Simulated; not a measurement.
# In4Sr2As4, r2SCAN: a self-consistent calculation at fixed positions

Program: an electronic-structure code (development build), plane waves with its own PAW datasets. The cell matches entry 7707646 of the Crystallography Open Database, at 1.035 times its volume per atom.

## Input

Lengths are in Å, energies in eV and positions fractional. Keys for the starting density, mixing and convergence are left out.

```yaml
crystal:
  lattice:
    - [2.135542, 3.698864, 0.0]
    - [-2.135542, 3.698864, 0.0]
    - [0.0, 0.0, 18.319673]
  atoms:
    - { symbol: In, position: [0.33333, 0.33334, 0.1736] }
    - { symbol: In, position: [0.66667, 0.66666, 0.6736] }
    - { symbol: In, position: [0.33333, 0.33334, 0.3264] }
    - { symbol: In, position: [0.66667, 0.66666, 0.8264] }
    - { symbol: Sr, position: [0.0, 0.0, 0.0] }
    - { symbol: Sr, position: [0.0, 0.0, 0.5] }
    - { symbol: As, position: [0.33333, 0.33334, 0.60916] }
    - { symbol: As, position: [0.66667, 0.66666, 0.10916] }
    - { symbol: As, position: [0.33333, 0.33334, 0.89084] }
    - { symbol: As, position: [0.66667, 0.66666, 0.39084] }
kpoints:
  mp_grid: { grid: [5, 5, 1], shift: [0.0, 0.0, 0.0] }
magnetization:
  spin_polarized: false
scf:
  occupations: { method: fermi_dirac }
  lower_state_search: "off"
hamiltonian:
  pseudopotentials: { kind: paw }
  xc: r2scan
basis:
  ecutwfc: 500
```

## Result

- Free energy: -49023.8004 eV per cell, -4902.3800 eV per atom (its zero depends on the PAW datasets)
- Energy extrapolated to zero smearing: -49023.7946 eV per cell
- Valence electrons: 132
- k-points at the start of the run: 5
- Spin: not polarised

Electrons near each atom are the smooth valence density's integral over a sphere (radii in Å: In 1.40, Sr 1.40, As 1.40). The spheres may overlap, only waves up to 11 Å⁻¹ are summed, and the values aren't ionic charges.

| Atom | Electrons |
|---|---|
| In 1 | 11.43 |
| In 2 | 11.43 |
| In 3 | 11.43 |
| In 4 | 11.43 |
| Sr 5 | 8.02 |
| Sr 6 | 8.02 |
| As 7 | 14.16 |
| As 8 | 14.16 |
| As 9 | 14.16 |
| As 10 | 14.16 |

Long-wave Fourier components of the smooth valence density, as its integral over the cell times exp(-iG·r), in electrons:

| h k l | d, Å | Re | Im |
|---|---|---|---|
| 0 0 2 | 9.160 | 1.40 | 0.00 |
| 0 0 4 | 4.580 | -46.1 | 0.00 |
| 0 1 0 | 3.699 | -29.3 | 0.00 |
| 1 0 0 | 3.699 | -29.3 | 0.00 |
| 1 1 0 | 3.699 | -29.3 | 0.00 |
| 0 1 1 | 3.626 | -1.96 | 0.00 |
| 0 1 -1 | 3.626 | 1.96 | 0.00 |
| 1 0 1 | 3.626 | -1.96 | 0.00 |
| 1 0 -1 | 3.626 | 1.96 | 0.00 |
| 1 1 1 | 3.626 | 1.96 | 0.00 |
| 1 1 -1 | 3.626 | -1.96 | 0.00 |
| 0 1 2 | 3.430 | 16.0 | 0.00 |
| 0 1 -2 | 3.430 | 16.0 | 0.00 |
| 1 0 2 | 3.430 | 16.0 | 0.00 |

This state isn't known to be the ground state.
